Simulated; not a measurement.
# Yb4Zn8, r2SCAN: a self-consistent calculation at fixed positions

Program: an electronic-structure code (development build), plane waves with its own PAW datasets. The cell is a known structure type with other elements put in, at an estimated volume. It was generated, and needn't be a real material.

## Input

Lengths are in Å, energies in eV and positions fractional. Keys for the starting density, mixing and convergence are left out.

```yaml
crystal:
  lattice:
    - [6.17546, 0.0, 0.0]
    - [-3.08773, 5.34811, 0.0]
    - [0.0, 0.0, 9.954379]
  atoms:
    - { symbol: Yb, position: [0.3333, 0.6667, 0.06071] }
    - { symbol: Yb, position: [0.6666, 0.3333, 0.56071] }
    - { symbol: Yb, position: [0.3333, 0.6667, 0.43929] }
    - { symbol: Yb, position: [0.6667, 0.3334, 0.93929] }
    - { symbol: Zn, position: [0.0, 0.0, 0.0] }
    - { symbol: Zn, position: [0.0, 0.0, 0.5] }
    - { symbol: Zn, position: [0.83317, 0.6663, 0.25] }
    - { symbol: Zn, position: [0.16687, 0.83317, 0.75] }
    - { symbol: Zn, position: [0.3337, 0.16687, 0.25] }
    - { symbol: Zn, position: [0.16683, 0.3337, 0.75] }
    - { symbol: Zn, position: [0.83313, 0.16683, 0.25] }
    - { symbol: Zn, position: [0.6663, 0.83313, 0.75] }
kpoints:
  mp_grid: { grid: [4, 4, 2], shift: [0.0, 0.0, 0.0] }
magnetization:
  spin_polarized: false
scf:
  occupations: { method: fermi_dirac }
  lower_state_search: standard
hamiltonian:
  pseudopotentials: { kind: paw }
  xc: r2scan
basis:
  ecutwfc: 500
```

## Result

- Free energy: -81828.3094 eV per cell, -6819.0258 eV per atom (its zero depends on the PAW datasets)
- Energy extrapolated to zero smearing: -81828.0585 eV per cell
- Valence electrons: 192
- k-points at the start of the run: 20
- Spin: not polarised

Electrons near each atom are the smooth valence density's integral over a sphere (radii in Å: Yb 1.40, Zn 1.40). The spheres may overlap, only waves up to 11 Å⁻¹ are summed, and the values aren't ionic charges.

| Atom | Electrons |
|---|---|
| Yb 1 | 21.91 |
| Yb 2 | 21.91 |
| Yb 3 | 21.91 |
| Yb 4 | 21.91 |
| Zn 5 | 10.96 |
| Zn 6 | 10.96 |
| Zn 7 | 10.96 |
| Zn 8 | 10.96 |
| Zn 9 | 10.96 |
| Zn 10 | 10.96 |
| Zn 11 | 10.96 |
| Zn 12 | 10.96 |

Long-wave Fourier components of the smooth valence density, as the integral over the cell of the density times exp(-iG·r), in electrons:

| h k l | d, Å | Re | Im |
|---|---|---|---|
| 0 1 0 | 5.348 | -9.80 | 0.01 |
| 1 0 0 | 5.348 | -9.80 | -0.01 |
| 1 -1 0 | 5.348 | -9.81 | -0.01 |
| 0 0 2 | 4.977 | 17.3 | 0.00 |
| 0 1 1 | 4.711 | 7.98 | 0.00 |
| 0 1 -1 | 4.711 | -7.99 | 0.01 |
| 1 0 1 | 4.711 | -7.98 | 0.00 |
| 1 0 -1 | 4.711 | 7.99 | 0.01 |
| 1 -1 1 | 4.711 | 7.99 | 0.01 |
| 1 -1 -1 | 4.711 | -7.99 | -0.01 |
| 0 1 2 | 3.643 | -16.7 | 0.00 |
| 0 1 -2 | 3.643 | -16.7 | 0.01 |
| 1 0 2 | 3.643 | -16.7 | 0.00 |
| 1 0 -2 | 3.643 | -16.7 | -0.01 |

This state isn't known to be the ground state.
